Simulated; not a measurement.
# ReO6Ba2Ca, PBEsol: a self-consistent calculation at fixed positions

Program: an electronic-structure code (development build), plane waves with its own PAW datasets. The cell is strained, with displaced atoms. It was generated, and needn't be a real material.

## Input

Lengths are in Å, energies in eV and positions fractional. Keys for the starting density, mixing and convergence are left out.

```yaml
crystal:
  lattice:
    - [0.060575, 4.020869, 4.149189]
    - [4.18562, -0.026839, 4.236604]
    - [4.235853, 4.158516, -0.077072]
  atoms:
    - { symbol: Re, position: [0.993305, 0.00328, 0.004268] }
    - { symbol: O, position: [0.766006, 0.228526, 0.231355] }
    - { symbol: O, position: [0.231589, 0.774399, 0.231628] }
    - { symbol: O, position: [0.22715, 0.765054, 0.77239] }
    - { symbol: O, position: [0.764869, 0.231667, 0.769764] }
    - { symbol: O, position: [0.224761, 0.234037, 0.776755] }
    - { symbol: O, position: [0.760892, 0.773141, 0.23113] }
    - { symbol: Ba, position: [0.243762, 0.248159, 0.248707] }
    - { symbol: Ba, position: [0.74813, 0.755087, 0.755772] }
    - { symbol: Ca, position: [0.510661, 0.487327, 0.500711] }
kpoints:
  mp_grid: { grid: [4, 4, 4], shift: [0.0, 0.0, 0.0] }
magnetization:
  spin_polarized: false
scf:
  occupations: { method: fermi_dirac }
  lower_state_search: "off"
hamiltonian:
  pseudopotentials: { kind: paw }
  xc: pbesol
basis:
  ecutwfc: 420
```

## Result

- Free energy: -27632.0439 eV per cell, -2763.2044 eV per atom (its zero depends on the PAW datasets)
- Energy extrapolated to zero smearing: -27631.9751 eV per cell
- Valence electrons: 81
- k-points at the start of the run: 36
- Spin: not polarised

Electrons near each atom are the smooth valence density's integral over a sphere (radii in Å: Re 1.40, O 0.95, Ba 1.40, Ca 1.40). The spheres may overlap, only waves up to 11 Å⁻¹ are summed, and the values aren't ionic charges.

| Atom | Electrons |
|---|---|
| Re 1 | 14.66 |
| O 2 | 5.72 |
| O 3 | 5.70 |
| O 4 | 5.67 |
| O 5 | 5.72 |
| O 6 | 5.68 |
| O 7 | 5.68 |
| Ba 8 | 7.36 |
| Ba 9 | 7.36 |
| Ca 10 | 8.93 |

Long-wave Fourier components of the smooth valence density, as the integral over the cell of the density times exp(-iG·r), in electrons:

| h k l | d, Å | Re | Im |
|---|---|---|---|
| 0 0 1 | 4.918 | 8.27 | -0.31 |
| 0 1 0 | 4.838 | 8.00 | -0.84 |
| 1 1 1 | 4.798 | 6.22 | -0.08 |
| 1 0 0 | 4.705 | 7.42 | 1.04 |
| 1 1 0 | 4.229 | 17.4 | 0.27 |
| 0 1 1 | 4.179 | 17.4 | -0.53 |
| 1 0 1 | 4.100 | 17.4 | -0.22 |
| 0 1 -1 | 3.003 | 12.1 | 0.95 |
| 1 2 1 | 2.978 | 11.7 | -0.27 |
| 1 0 -1 | 2.968 | 11.8 | -0.30 |
| 1 1 2 | 2.967 | 11.7 | -0.57 |
| 1 -1 0 | 2.888 | 11.1 | 0.23 |
| 2 1 1 | 2.887 | 11.0 | 0.22 |
| 1 1 -1 | 2.573 | 1.13 | 0.16 |

This state isn't known to be the ground state.
